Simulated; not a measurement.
# O4Tm2Rb2, RPBE +U: a self-consistent calculation at fixed positions

Program: an electronic-structure code (development build), plane waves with its own PAW datasets. The cell matches entry 1528051 of the Crystallography Open Database, at 1.039 times its volume per atom.

## Input

Lengths are in Å, energies in eV and positions fractional. Keys for the starting density, mixing and convergence are left out.

```yaml
crystal:
  lattice:
    - [0.0, 6.034852, 0.0]
    - [-1.742116, 1.005809, 6.549819]
    - [1.742116, 1.005809, 6.549819]
  symmetry: { detect: false, time_reversal: true }
  atoms:
    - { symbol: O, position: [0.3885, 0.8345, 0.8345] }
    - { symbol: O, position: [0.8885, 0.3345, 0.3345] }
    - { symbol: O, position: [0.1115, 0.6655, 0.6655] }
    - { symbol: O, position: [0.6115, 0.1655, 0.1655] }
    - { symbol: Tm, position: [0.25, 0.25, 0.25], spin: 2.0 }
    - { symbol: Tm, position: [0.75, 0.75, 0.75], spin: 2.0 }
    - { symbol: Rb, position: [0.0, 0.0, 0.0] }
    - { symbol: Rb, position: [0.5, 0.5, 0.5] }
kpoints:
  mp_grid: { grid: [3, 5, 5], shift: [0.0, 0.5, 0.5] }
magnetization:
  spin_polarized: true
scf:
  occupations: { method: fermi_dirac }
  lower_state_search: standard
hamiltonian:
  pseudopotentials: { kind: paw }
  xc: rpbe
  hubbard:
    projectors: all-electron-ortho-atomic
    sites:
      - { species: Tm, l: f, u_eff: 3.65 }
      - { species: O, l: p, u_eff: 0.0 }
    v: [{ species: [Tm, O], l: [f, p], v: 0.49, r_cut: 2.755 }]
basis:
  ecutwfc: 420
```

## Result

- Free energy: -34680.5843 eV per cell, -4335.0730 eV per atom (its zero depends on the PAW datasets)
- Energy extrapolated to zero smearing: -34680.5843 eV per cell
- Valence electrons: 88
- k-points at the start of the run: 38
- Spin: collinear
- Total spin moment of the cell: about 0.0 μB

Electrons near each atom are the smooth valence density's integral over a sphere (radii in Å: O 0.95, Tm 1.40, Rb 1.40). The spheres may overlap, only waves up to 11 Å⁻¹ are summed, and the values aren't ionic charges. The spin moments are the program's own, from other spheres that don't overlap.

| Atom | Electrons | Spin moment, μB |
|---|---|---|
| O 1 | 5.68 | 0.01 |
| O 2 | 5.68 | -0.01 |
| O 3 | 5.68 | 0.01 |
| O 4 | 5.68 | -0.01 |
| Tm 5 | 20.87 | 1.90 |
| Tm 6 | 20.87 | -1.90 |
| Rb 7 | 7.50 | 0.00 |
| Rb 8 | 7.50 | 0.00 |

Long-wave Fourier components of the smooth valence density, as its integral over the cell times exp(-iG·r), in electrons:

| h k l | d, Å | Re | Im |
|---|---|---|---|
| 0 1 1 | 6.550 | -38.1 | 0.00 |
| 0 2 2 | 3.275 | 31.7 | 0.00 |
| 1 0 1 | 2.982 | -19.7 | 0.00 |
| 1 1 0 | 2.982 | -19.7 | 0.00 |
| 2 0 0 | 2.982 | -19.7 | 0.00 |
| 1 0 -1 | 2.885 | 21.6 | 0.00 |
| 1 -1 0 | 2.885 | 21.6 | 0.00 |
| 2 1 1 | 2.885 | 21.6 | 0.00 |
| 1 1 2 | 2.571 | 47.8 | 0.00 |
| 1 2 1 | 2.571 | 47.8 | 0.00 |
| 2 -1 -1 | 2.571 | 47.8 | 0.00 |
| 1 -1 -2 | 2.393 | -9.87 | 0.00 |
| 1 -2 -1 | 2.393 | -9.87 | 0.00 |
| 2 2 2 | 2.393 | -9.87 | 0.00 |

This state isn't known to be the ground state. An open f shell has many self-consistent states, and a run often ends in a higher one.
